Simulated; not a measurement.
# F6PdZn, a composed functional: a self-consistent calculation at fixed positions

Program: an electronic-structure code (development build), plane waves with its own PAW datasets. The cell is strained, with displaced atoms. It was generated, and needn't be a real material.

## Input

Lengths are in Å, energies in eV and positions fractional. Keys for the starting density, mixing and convergence are left out.

```yaml
crystal:
  lattice:
    - [2.531678, 4.363867, 0.007673]
    - [-2.5341, 4.365265, 0.002605]
    - [0.00548, -2.90424, 4.634994]
  atoms:
    - { symbol: F, position: [0.175131, 0.661462, 0.758249] }
    - { symbol: F, position: [0.914562, 0.236548, 0.751915] }
    - { symbol: F, position: [0.601047, 0.88613, 0.769602] }
    - { symbol: F, position: [0.82702, 0.349305, 0.271567] }
    - { symbol: F, position: [0.105043, 0.769501, 0.238816] }
    - { symbol: F, position: [0.384753, 0.069457, 0.237166] }
    - { symbol: Pd, position: [0.975929, 0.016974, 0.011803] }
    - { symbol: Zn, position: [0.543742, 0.467262, 0.525881] }
kpoints:
  mp_grid: { grid: [3, 3, 2], shift: [0, 0, 0] }
magnetization:
  spin_polarized: false
scf:
  occupations: { method: fermi_dirac, width: 0.0135 }
hamiltonian:
  pseudopotentials: { kind: paw }
  xc:
    exchange: pbe
    correlation: pbe
    exx: { coeff: 0.391, omega: 0.225 }
basis:
  ecutwfc: 420
```

## Result

The hybrid ran on the mesh above. Its free energy and density were then corrected to a 4×4×4 mesh, by adding the change that a PBE run showed between the two meshes.

- Free energy: -15139.5569 eV per cell, -1892.4446 eV per atom (its zero depends on the PAW datasets)
- Valence electrons: 72
- k-points at the start of the run: 10
- Spin: not polarised

Electrons near each atom are the smooth valence density's integral over a sphere (radii in Å: F 0.96, Pd 1.40, Zn 1.40). The spheres may overlap, only waves up to 11 Å⁻¹ are summed, and the values aren't ionic charges.

| Atom | Electrons |
|---|---|
| F 1 | 6.80 |
| F 2 | 6.77 |
| F 3 | 6.74 |
| F 4 | 6.91 |
| F 5 | 6.76 |
| F 6 | 6.73 |
| Pd 7 | 18.56 |
| Zn 8 | 11.24 |

Long-wave Fourier components of the smooth valence density, as its integral over the cell times exp(-iG·r), in electrons:

| h k l | d, Å | Re | Im |
|---|---|---|---|
| 0 0 1 | 4.638 | 5.84 | 0.65 |
| 1 0 0 | 4.182 | 10.7 | 3.52 |
| 0 1 0 | 4.179 | 8.98 | -1.69 |
| 1 1 -1 | 4.162 | 5.62 | 2.30 |
| 0 1 -1 | 3.709 | 27.1 | 5.29 |
| 1 0 -1 | 3.702 | 24.3 | 0.64 |
| 1 1 0 | 3.701 | 23.6 | -3.13 |
| 1 0 1 | 2.728 | 13.8 | -3.48 |
| 0 1 1 | 2.724 | 15.4 | -0.89 |
| 1 1 -2 | 2.717 | 15.0 | 6.54 |
| 1 -1 0 | 2.533 | -1.36 | -0.86 |
| 1 2 -1 | 2.524 | 4.25 | 1.55 |
| 2 1 -1 | 2.522 | 8.02 | -0.05 |
| 0 1 -2 | 2.350 | -1.02 | -3.72 |

This state isn't known to be the ground state.
